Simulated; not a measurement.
# K4O6Pb3, r2SCAN: a self-consistent calculation at fixed positions

Program: an electronic-structure code (development build), plane waves with its own PAW datasets. The cell is a crystal's, with a point defect. It was generated, and needn't be a real material.

## Input

Lengths are in Å, energies in eV and positions fractional. Keys for the starting density, mixing and convergence are left out.

```yaml
crystal:
  lattice:
    - [-4.028699, 3.945996, 3.970733]
    - [4.166727, -4.074818, 4.237583]
    - [4.047465, 4.093584, -4.099556]
  atoms:
    - { symbol: K, position: [0.02176, 0.041623, 0.023924] }
    - { symbol: K, position: [0.487008, 0.97384, 0.433474] }
    - { symbol: K, position: [0.488777, 0.540872, 0.017402] }
    - { symbol: K, position: [0.980431, 0.445418, 0.503953] }
    - { symbol: O, position: [0.22896, 0.519405, 0.265393] }
    - { symbol: O, position: [0.745488, 0.982812, 0.21425] }
    - { symbol: O, position: [0.299766, 0.261108, 0.550599] }
    - { symbol: O, position: [0.223376, 0.764217, 0.970219] }
    - { symbol: O, position: [0.511727, 0.28332, 0.257075] }
    - { symbol: O, position: [0.969633, 0.225093, 0.75953] }
    - { symbol: Pb, position: [0.525716, 0.532206, 0.547696] }
    - { symbol: Pb, position: [0.00242, 0.518355, 0.994879] }
    - { symbol: Pb, position: [0.009062, 0.987363, 0.493248] }
kpoints:
  mp_grid: { grid: [3, 3, 3], shift: [0.5, 0.0, 0.5] }
magnetization:
  spin_polarized: false
scf:
  occupations: { method: fermi_dirac }
  lower_state_search: "off"
hamiltonian:
  pseudopotentials: { kind: paw }
  xc: r2scan
basis:
  ecutwfc: 500
```

## Result

- Free energy: -45342.0065 eV per cell, -3487.8467 eV per atom (its zero depends on the PAW datasets)
- Energy extrapolated to zero smearing: -45341.8735 eV per cell
- Valence electrons: 114
- k-points at the start of the run: 14
- Spin: not polarised

Electrons near each atom are the smooth valence density's integral over a sphere (radii in Å: K 1.40, O 0.95, Pb 1.40). The spheres may overlap, only waves up to 11 Å⁻¹ are summed, and the values aren't ionic charges.

| Atom | Electrons |
|---|---|
| K 1 | 7.89 |
| K 2 | 7.90 |
| K 3 | 7.89 |
| K 4 | 7.90 |
| O 5 | 5.67 |
| O 6 | 5.52 |
| O 7 | 5.70 |
| O 8 | 5.55 |
| O 9 | 5.49 |
| O 10 | 5.66 |
| Pb 11 | 12.14 |
| Pb 12 | 12.37 |
| Pb 13 | 12.13 |

Long-wave Fourier components of the smooth valence density, as its integral over the cell times exp(-iG·r), in electrons:

| h k l | d, Å | Re | Im |
|---|---|---|---|
| 0 1 0 | 5.903 | -10.9 | -6.74 |
| 0 1 -1 | 5.834 | -10.6 | 16.1 |
| 0 0 1 | 5.759 | -9.23 | -9.97 |
| 1 -1 0 | 5.728 | 10.7 | 11.7 |
| 1 0 -1 | 5.707 | 12.0 | -11.5 |
| 1 0 0 | 5.651 | 11.0 | -9.63 |
| 1 -1 -1 | 4.105 | -14.5 | -1.68 |
| 1 1 -1 | 4.101 | -14.4 | 0.29 |
| 1 -1 1 | 4.018 | -12.8 | 5.71 |
| 0 2 -1 | 3.410 | -10.5 | 2.70 |
| 1 -2 0 | 3.389 | 9.60 | 7.18 |
| 0 1 1 | 3.365 | -4.62 | 5.10 |
| 1 -2 1 | 3.352 | 5.50 | -4.70 |
| 1 1 0 | 3.342 | 10.5 | 3.19 |

This state isn't known to be the ground state.
